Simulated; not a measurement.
# Cd2Yb4Se8, PBE: a self-consistent calculation at fixed positions

Program: an electronic-structure code (development build), plane waves with its own PAW datasets. The cell is strained, with displaced atoms. It was generated, and needn't be a real material.

## Input

Lengths are in Å, energies in eV and positions fractional. Keys for the starting density, mixing and convergence are left out.

```yaml
crystal:
  lattice:
    - [-0.154844, 5.208792, 5.631152]
    - [5.545737, -0.128472, 5.604781]
    - [5.765421, 5.402104, -0.348156]
  atoms:
    - { symbol: Cd, position: [0.995484, 0.008263, 4.7e-05] }
    - { symbol: Cd, position: [0.249759, 0.244818, 0.247829] }
    - { symbol: Yb, position: [0.631139, 0.619681, 0.623204] }
    - { symbol: Yb, position: [0.128672, 0.621389, 0.62099] }
    - { symbol: Yb, position: [0.62511, 0.617797, 0.127587] }
    - { symbol: Yb, position: [0.631234, 0.12442, 0.626882] }
    - { symbol: Se, position: [0.378342, 0.379843, 0.375857] }
    - { symbol: Se, position: [0.381415, 0.878347, 0.867036] }
    - { symbol: Se, position: [0.384965, 0.372094, 0.867339] }
    - { symbol: Se, position: [0.872016, 0.38604, 0.871226] }
    - { symbol: Se, position: [0.866679, 0.378645, 0.376402] }
    - { symbol: Se, position: [0.872507, 0.872395, 0.871569] }
    - { symbol: Se, position: [0.376167, 0.870465, 0.373374] }
    - { symbol: Se, position: [0.875363, 0.863134, 0.38434] }
kpoints:
  mp_grid: { grid: [3, 3, 3], shift: [0.5, 0.5, 0.5] }
magnetization:
  spin_polarized: false
scf:
  occupations: { method: fermi_dirac }
  lower_state_search: "off"
hamiltonian:
  pseudopotentials: { kind: paw }
  xc: pbe
basis:
  ecutwfc: 420
```

## Result

- Free energy: -115457.4067 eV per cell, -8246.9576 eV per atom (its zero depends on the PAW datasets)
- Energy extrapolated to zero smearing: -115457.0762 eV per cell
- Valence electrons: 264
- k-points at the start of the run: 14
- Spin: not polarised

Electrons near each atom are the smooth valence density's integral over a sphere (radii in Å: Cd 1.40, Yb 1.40, Se 1.40). The spheres may overlap, only waves up to 11 Å⁻¹ are summed, and the values aren't ionic charges.

| Atom | Electrons |
|---|---|
| Cd 1 | 18.96 |
| Cd 2 | 18.97 |
| Yb 3 | 22.11 |
| Yb 4 | 22.10 |
| Yb 5 | 22.09 |
| Yb 6 | 22.10 |
| Se 7 | 15.21 |
| Se 8 | 15.14 |
| Se 9 | 15.13 |
| Se 10 | 15.24 |
| Se 11 | 15.21 |
| Se 12 | 15.22 |
| Se 13 | 15.20 |
| Se 14 | 15.14 |

Long-wave Fourier components of the smooth valence density, as its integral over the cell times exp(-iG·r), in electrons:

| h k l | d, Å | Re | Im |
|---|---|---|---|
| 0 0 1 | 6.777 | -15.2 | 14.1 |
| 1 0 0 | 6.467 | -13.8 | 16.1 |
| 0 1 0 | 6.453 | -15.5 | 12.2 |
| 1 1 1 | 6.254 | -15.2 | -14.8 |
| 1 1 0 | 5.776 | 0.59 | -1.02 |
| 0 1 1 | 5.724 | 2.60 | -1.64 |
| 1 0 1 | 5.363 | -2.43 | 0.28 |
| 1 0 -1 | 4.203 | 32.0 | -0.08 |
| 0 1 -1 | 4.047 | 31.5 | -3.45 |
| 1 2 1 | 3.941 | 30.9 | 4.07 |
| 1 1 2 | 3.931 | 30.9 | 0.74 |
| 1 -1 0 | 3.896 | 30.8 | -3.04 |
| 2 1 1 | 3.822 | 30.6 | -0.25 |
| 1 1 -1 | 3.582 | 40.5 | -39.6 |

This state isn't known to be the ground state.
